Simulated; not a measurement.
# LiAl2O6Br, r2SCAN: a self-consistent calculation at fixed positions

Program: an electronic-structure code (development build), plane waves with its own PAW datasets. The cell is a known structure type with other elements put in, at an estimated volume. It was generated, and needn't be a real material.

## Input

Lengths are in Å, energies in eV and positions fractional. Keys for the starting density, mixing and convergence are left out.

```yaml
crystal:
  lattice:
    - [5.147059, 0.0, 0.0]
    - [-2.573529, 4.457487, 0.0]
    - [0.0, 0.0, 7.222684]
  atoms:
    - { symbol: Li, position: [0.0, 0.0, 0.0] }
    - { symbol: Al, position: [0.3333, 0.6667, 0.0] }
    - { symbol: Al, position: [0.6667, 0.3333, 0.0] }
    - { symbol: O, position: [0.0, 0.63615, 0.1334] }
    - { symbol: O, position: [0.36385, 0.36385, 0.1334] }
    - { symbol: O, position: [0.63615, 0.0, 0.1334] }
    - { symbol: O, position: [0.36385, 0.0, 0.8666] }
    - { symbol: O, position: [0.63615, 0.63615, 0.8666] }
    - { symbol: O, position: [0.0, 0.36385, 0.8666] }
    - { symbol: Br, position: [0.0, 0.0, 0.5] }
kpoints:
  mp_grid: { grid: [4, 4, 3], shift: [0.0, 0.0, 0.5] }
magnetization:
  spin_polarized: false
scf:
  occupations: { method: fermi_dirac }
  lower_state_search: "off"
hamiltonian:
  pseudopotentials: { kind: paw }
  xc: r2scan
basis:
  ecutwfc: 500
```

## Result

- Free energy: -7485.0229 eV per cell, -748.5023 eV per atom (its zero depends on the PAW datasets)
- Energy extrapolated to zero smearing: -7484.7818 eV per cell
- Valence electrons: 52
- k-points at the start of the run: 17
- Spin: not polarised

Electrons near each atom are the smooth valence density's integral over a sphere (radii in Å: Li 1.40, Al 1.40, O 0.95, Br 1.40). The spheres may overlap, only waves up to 11 Å⁻¹ are summed, and the values aren't ionic charges.

| Atom | Electrons |
|---|---|
| Li 1 | 3.33 |
| Al 2 | 3.77 |
| Al 3 | 3.77 |
| O 4 | 5.55 |
| O 5 | 5.55 |
| O 6 | 5.55 |
| O 7 | 5.55 |
| O 8 | 5.55 |
| O 9 | 5.55 |
| Br 10 | 5.60 |

Long-wave Fourier components of the smooth valence density, as its integral over the cell times exp(-iG·r), in electrons:

| h k l | d, Å | Re | Im |
|---|---|---|---|
| 0 0 1 | 7.223 | 23.9 | 0.00 |
| 0 1 0 | 4.457 | 2.18 | 0.00 |
| 1 0 0 | 4.457 | 2.18 | 0.00 |
| 1 -1 0 | 4.457 | 2.18 | 0.00 |
| 0 1 1 | 3.793 | -4.72 | 0.00 |
| 0 1 -1 | 3.793 | -4.72 | 0.00 |
| 1 0 1 | 3.793 | -4.72 | 0.00 |
| 1 0 -1 | 3.793 | -4.72 | 0.00 |
| 1 -1 1 | 3.793 | -4.72 | 0.00 |
| 1 -1 -1 | 3.793 | -4.72 | 0.00 |
| 0 0 2 | 3.611 | 4.26 | 0.00 |
| 0 1 2 | 2.806 | 4.22 | 0.00 |
| 0 1 -2 | 2.806 | 4.22 | 0.00 |
| 1 0 2 | 2.806 | 4.22 | 0.00 |

This state isn't known to be the ground state.
